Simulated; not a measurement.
# B2Ru3La, a composed functional: a self-consistent calculation at fixed positions

Program: an electronic-structure code (development build), plane waves with its own PAW datasets. The cell is a slab in vacuum. It was generated, and needn't be a real material.

## Input

Lengths are in Å, energies in eV and positions fractional. Keys for the starting density, mixing and convergence are left out.

```yaml
crystal:
  lattice:
    - [3.110561, 0.0, 0.0]
    - [0.023181, 5.820417, 0.0]
    - [0.0, 0.0, 16.62314]
  atoms:
    - { symbol: B, position: [0.015083, 0.797387, 0.284732] }
    - { symbol: B, position: [0.954051, 0.803453, 0.07548] }
    - { symbol: Ru, position: [0.540856, 0.527566, 0.019829] }
    - { symbol: Ru, position: [0.520809, 0.055927, 0.033715] }
    - { symbol: Ru, position: [0.495944, 0.807692, 0.176102] }
    - { symbol: La, position: [0.025787, 0.28351, 0.160365] }
kpoints:
  mp_grid: { grid: [6, 3, 1], shift: [0.0, 0.5, 0.0] }
magnetization:
  spin_polarized: false
scf:
  occupations: { method: gaussian, width: 0.0706 }
  lower_state_search: "off"
hamiltonian:
  pseudopotentials: { kind: paw }
  xc:
    exchange: { pbe: { weight: 1.0, kappa: 0.484, mu: 0.2038 } }
    correlation: pbe
basis:
  ecutwfc: 420
```

## Result

- Free energy: -24104.9022 eV per cell, -4017.4837 eV per atom (its zero depends on the PAW datasets)
- Energy extrapolated to zero smearing: -24104.8926 eV per cell
- Valence electrons: 65
- k-points at the start of the run: 10
- Spin: not polarised

Electrons near each atom are the smooth valence density's integral over a sphere (radii in Å: B 1.15, Ru 1.40, La 1.40). The spheres may overlap, only waves up to 11 Å⁻¹ are summed, and the values aren't ionic charges.

| Atom | Electrons |
|---|---|
| B 1 | 2.12 |
| B 2 | 2.83 |
| Ru 3 | 14.83 |
| Ru 4 | 15.08 |
| Ru 5 | 15.08 |
| La 6 | 8.36 |

Long-wave Fourier components of the smooth valence density, as the integral over the cell of the density times exp(-iG·r), in electrons:

| h k l | d, Å | Re | Im |
|---|---|---|---|
| 0 0 1 | 16.623 | 45.6 | -32.4 |
| 0 0 2 | 8.312 | 14.2 | -31.3 |
| 0 1 0 | 5.820 | 4.13 | 7.28 |
| 0 0 3 | 5.541 | 4.09 | -12.3 |
| 0 1 1 | 5.493 | 8.50 | -4.16 |
| 0 1 -1 | 5.493 | -6.41 | 5.85 |
| 0 1 2 | 4.768 | -0.66 | -11.4 |
| 0 1 -2 | 4.768 | -6.50 | -2.40 |
| 0 0 4 | 4.156 | 11.7 | -1.93 |
| 0 1 3 | 4.013 | -8.62 | -6.72 |
| 0 1 -3 | 4.013 | -0.29 | -3.59 |
| 0 1 4 | 3.382 | -8.22 | -0.39 |
| 0 1 -4 | 3.382 | 2.47 | 0.40 |
| 0 0 5 | 3.325 | 20.3 | -5.57 |

This state isn't known to be the ground state.
